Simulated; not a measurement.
# RuSr2H6, HSE06: a self-consistent calculation at fixed positions

Program: an electronic-structure code (development build), plane waves with its own PAW datasets. The cell is strained, with displaced atoms. It was generated, and needn't be a real material.

## Input

Lengths are in Å, energies in eV and positions fractional. Keys for the starting density, mixing and convergence are left out.

```yaml
crystal:
  lattice:
    - [0.129237, 3.704136, 3.688817]
    - [3.776813, -0.023222, 3.841276]
    - [3.783742, 3.863523, -0.030151]
  atoms:
    - { symbol: Ru, position: [0.975991, 0.033449, 0.001145] }
    - { symbol: Sr, position: [0.267806, 0.225044, 0.243065] }
    - { symbol: Sr, position: [0.747008, 0.746651, 0.764827] }
    - { symbol: H, position: [0.761728, 0.218321, 0.246692] }
    - { symbol: H, position: [0.237137, 0.762136, 0.225459] }
    - { symbol: H, position: [0.221383, 0.794772, 0.773039] }
    - { symbol: H, position: [0.761331, 0.209803, 0.793128] }
    - { symbol: H, position: [0.248588, 0.22793, 0.755135] }
    - { symbol: H, position: [0.792093, 0.757288, 0.249932] }
kpoints:
  mp_grid: { grid: [3, 2, 2], shift: [0, 0, 0] }
magnetization:
  spin_polarized: false
scf:
  occupations: { method: fermi_dirac }
hamiltonian:
  pseudopotentials: { kind: paw }
  xc: hse06
basis:
  ecutwfc: 420
```

## Result

The hybrid ran on the mesh above. Its free energy and density were then corrected to a 4×4×4 mesh, by adding the change that a PBE run showed between the two meshes.

- Free energy: -13075.0258 eV per cell, -1452.7806 eV per atom (its zero depends on the PAW datasets)
- Valence electrons: 42
- k-points at the start of the run: 8
- Spin: not polarised

Electrons near each atom are the smooth valence density's integral over a sphere (radii in Å: Ru 1.40, Sr 1.40, H 0.66). The spheres may overlap, only waves up to 11 Å⁻¹ are summed, and the values aren't ionic charges.

| Atom | Electrons |
|---|---|
| Ru 1 | 15.72 |
| Sr 2 | 8.06 |
| Sr 3 | 8.04 |
| H 4 | 0.74 |
| H 5 | 0.66 |
| H 6 | 0.69 |
| H 7 | 0.74 |
| H 8 | 0.68 |
| H 9 | 0.68 |

Long-wave Fourier components of the smooth valence density, as its integral over the cell times exp(-iG·r), in electrons:

| h k l | d, Å | Re | Im |
|---|---|---|---|
| 0 0 1 | 4.417 | 14.1 | -0.15 |
| 0 1 0 | 4.407 | 14.1 | -2.58 |
| 1 1 1 | 4.374 | 12.6 | -0.92 |
| 1 0 0 | 4.176 | 11.9 | 1.89 |
| 1 0 1 | 3.790 | 1.48 | 2.41 |
| 1 1 0 | 3.775 | 1.56 | -0.91 |
| 0 1 1 | 3.712 | 1.47 | -3.00 |
| 0 1 -1 | 2.743 | 15.6 | -1.10 |
| 1 1 2 | 2.703 | 15.4 | -0.65 |
| 1 2 1 | 2.693 | 15.1 | -1.18 |
| 2 1 1 | 2.611 | 14.8 | 0.73 |
| 1 -1 0 | 2.604 | 14.1 | 1.70 |
| 1 0 -1 | 2.603 | 14.5 | 1.24 |
| 1 0 2 | 2.329 | 5.97 | 1.11 |

This state isn't known to be the ground state.
